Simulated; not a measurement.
# O7Mg2As2, a composed functional: a self-consistent calculation at fixed positions

Program: an electronic-structure code (development build), plane waves with its own PAW datasets. The cell is a known structure type with other elements put in, then strained and with its atoms displaced. It was generated, and needn't be a real material.

## Input

Lengths are in Å, energies in eV and positions fractional. Keys for the starting density, mixing and convergence are left out.

```yaml
crystal:
  lattice:
    - [3.340088, 4.330874, 0.099754]
    - [3.26638, -4.2731, 0.084479]
    - [0.99269, 0.001697, -4.534948]
  atoms:
    - { symbol: O, position: [0.001447, 0.004855, 0.983395] }
    - { symbol: O, position: [0.385876, 0.061719, 0.287336] }
    - { symbol: O, position: [0.922263, 0.627333, 0.695457] }
    - { symbol: O, position: [0.62405, 0.926771, 0.726398] }
    - { symbol: O, position: [0.082269, 0.401411, 0.303855] }
    - { symbol: Mg, position: [0.298283, 0.676677, 0.501072] }
    - { symbol: Mg, position: [0.69247, 0.313936, 0.485072] }
    - { symbol: As, position: [0.194369, 0.212748, 0.09885] }
    - { symbol: As, position: [0.785616, 0.77502, 0.907893] }
    - { symbol: O, position: [0.407828, 0.407847, 0.774178] }
    - { symbol: O, position: [0.577632, 0.591277, 0.224506] }
kpoints:
  mp_grid: { grid: [4, 4, 4], shift: [0.0, 0.0, 0.5] }
magnetization:
  spin_polarized: false
scf:
  occupations: { method: gaussian, width: 0.0854 }
  lower_state_search: "off"
hamiltonian:
  pseudopotentials: { kind: paw }
  xc: { exchange: { b88: 0.82, rpbe: 0.18 }, correlation: pbesol }
basis:
  ecutwfc: 420
```

## Result

- Free energy: -17590.3270 eV per cell, -1599.1206 eV per atom (its zero depends on the PAW datasets)
- Energy extrapolated to zero smearing: -17590.3270 eV per cell
- Valence electrons: 92
- k-points at the start of the run: 32
- Spin: not polarised

Electrons near each atom are the smooth valence density's integral over a sphere (radii in Å: O 0.95, Mg 1.40, As 1.40). The spheres may overlap, only waves up to 11 Å⁻¹ are summed, and the values aren't ionic charges.

| Atom | Electrons |
|---|---|
| O 1 | 6.32 |
| O 2 | 5.77 |
| O 3 | 5.97 |
| O 4 | 5.93 |
| O 5 | 5.88 |
| Mg 6 | 9.49 |
| Mg 7 | 9.26 |
| As 8 | 17.15 |
| As 9 | 17.88 |
| O 10 | 5.74 |
| O 11 | 5.78 |

Long-wave Fourier components of the smooth valence density, as the integral over the cell of the density times exp(-iG·r), in electrons:

| h k l | d, Å | Re | Im |
|---|---|---|---|
| 1 0 0 | 5.227 | -1.20 | -0.12 |
| 0 1 0 | 5.139 | -4.38 | 0.93 |
| 0 0 1 | 4.561 | 4.62 | -0.41 |
| 1 -1 0 | 4.301 | 19.7 | 1.13 |
| 1 0 1 | 3.721 | -5.33 | 1.31 |
| 0 1 1 | 3.696 | -3.28 | 1.04 |
| 1 1 0 | 3.246 | -13.0 | -0.03 |
| 1 0 -1 | 3.209 | 27.5 | 0.53 |
| 0 1 -1 | 3.183 | 29.7 | -0.46 |
| 1 -1 -1 | 3.134 | 33.9 | -0.86 |
| 1 -1 1 | 3.125 | 35.2 | 2.73 |
| 1 1 1 | 2.914 | -35.8 | -3.15 |
| 2 -1 0 | 2.640 | 13.8 | 0.68 |
| 2 0 0 | 2.613 | -12.4 | -2.39 |

This state isn't known to be the ground state.
